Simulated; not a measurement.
# In4Ge8, r2SCAN: a self-consistent calculation at fixed positions

Program: an electronic-structure code (development build), plane waves with its own PAW datasets. The cell is a known structure type with other elements put in, at an estimated volume. It was generated, and needn't be a real material.

## Input

Lengths are in Å, energies in eV and positions fractional. Keys for the starting density, mixing and convergence are left out.

```yaml
crystal:
  lattice:
    - [8.361816, 0.0, 0.0]
    - [0.0, 6.00902, 0.0]
    - [0.0, 0.0, 4.418397]
  atoms:
    - { symbol: In, position: [0.605, 0.713, 0.25] }
    - { symbol: In, position: [0.395, 0.287, 0.75] }
    - { symbol: In, position: [0.105, 0.787, 0.75] }
    - { symbol: In, position: [0.895, 0.213, 0.25] }
    - { symbol: Ge, position: [0.207, 0.029, 0.25] }
    - { symbol: Ge, position: [0.793, 0.971, 0.75] }
    - { symbol: Ge, position: [0.707, 0.471, 0.75] }
    - { symbol: Ge, position: [0.293, 0.529, 0.25] }
    - { symbol: Ge, position: [0.571, 0.163, 0.25] }
    - { symbol: Ge, position: [0.429, 0.837, 0.75] }
    - { symbol: Ge, position: [0.071, 0.337, 0.75] }
    - { symbol: Ge, position: [0.929, 0.663, 0.25] }
kpoints:
  mp_grid: { grid: [2, 3, 4], shift: [0.0, 0.5, 0.5] }
magnetization:
  spin_polarized: false
scf:
  occupations: { method: fermi_dirac }
  lower_state_search: "off"
hamiltonian:
  pseudopotentials: { kind: paw }
  xc: r2scan
basis:
  ecutwfc: 500
```

## Result

- Free energy: -56863.9756 eV per cell, -4738.6646 eV per atom (its zero depends on the PAW datasets)
- Energy extrapolated to zero smearing: -56863.8933 eV per cell
- Valence electrons: 164
- k-points at the start of the run: 8
- Spin: not polarised

Electrons near each atom are the smooth valence density's integral over a sphere (radii in Å: In 1.40, Ge 1.40). The spheres may overlap, only waves up to 11 Å⁻¹ are summed, and the values aren't ionic charges.

| Atom | Electrons |
|---|---|
| In 1 | 11.61 |
| In 2 | 11.61 |
| In 3 | 11.61 |
| In 4 | 11.61 |
| Ge 5 | 12.92 |
| Ge 6 | 12.92 |
| Ge 7 | 12.92 |
| Ge 8 | 12.92 |
| Ge 9 | 12.98 |
| Ge 10 | 12.98 |
| Ge 11 | 12.98 |
| Ge 12 | 12.98 |

Long-wave Fourier components of the smooth valence density, as its integral over the cell times exp(-iG·r), in electrons:

| h k l | d, Å | Re | Im |
|---|---|---|---|
| 1 1 0 | 4.880 | -2.34 | 0.00 |
| 1 -1 0 | 4.880 | -2.34 | 0.00 |
| 2 0 0 | 4.181 | -0.86 | 0.00 |
| 1 0 1 | 3.907 | -0.90 | 0.00 |
| 1 0 -1 | 3.907 | 0.90 | 0.00 |
| 2 1 0 | 3.432 | 0.25 | 0.00 |
| 2 -1 0 | 3.432 | -0.25 | 0.00 |
| 1 1 1 | 3.275 | 4.29 | 0.00 |
| 1 1 -1 | 3.275 | -4.29 | 0.00 |
| 1 -1 1 | 3.275 | -4.29 | 0.00 |
| 1 -1 -1 | 3.275 | 4.29 | 0.00 |
| 0 2 0 | 3.005 | -8.69 | 0.00 |
| 1 2 0 | 2.828 | 9.41 | 0.00 |
| 1 -2 0 | 2.828 | -9.41 | 0.00 |

This state isn't known to be the ground state.
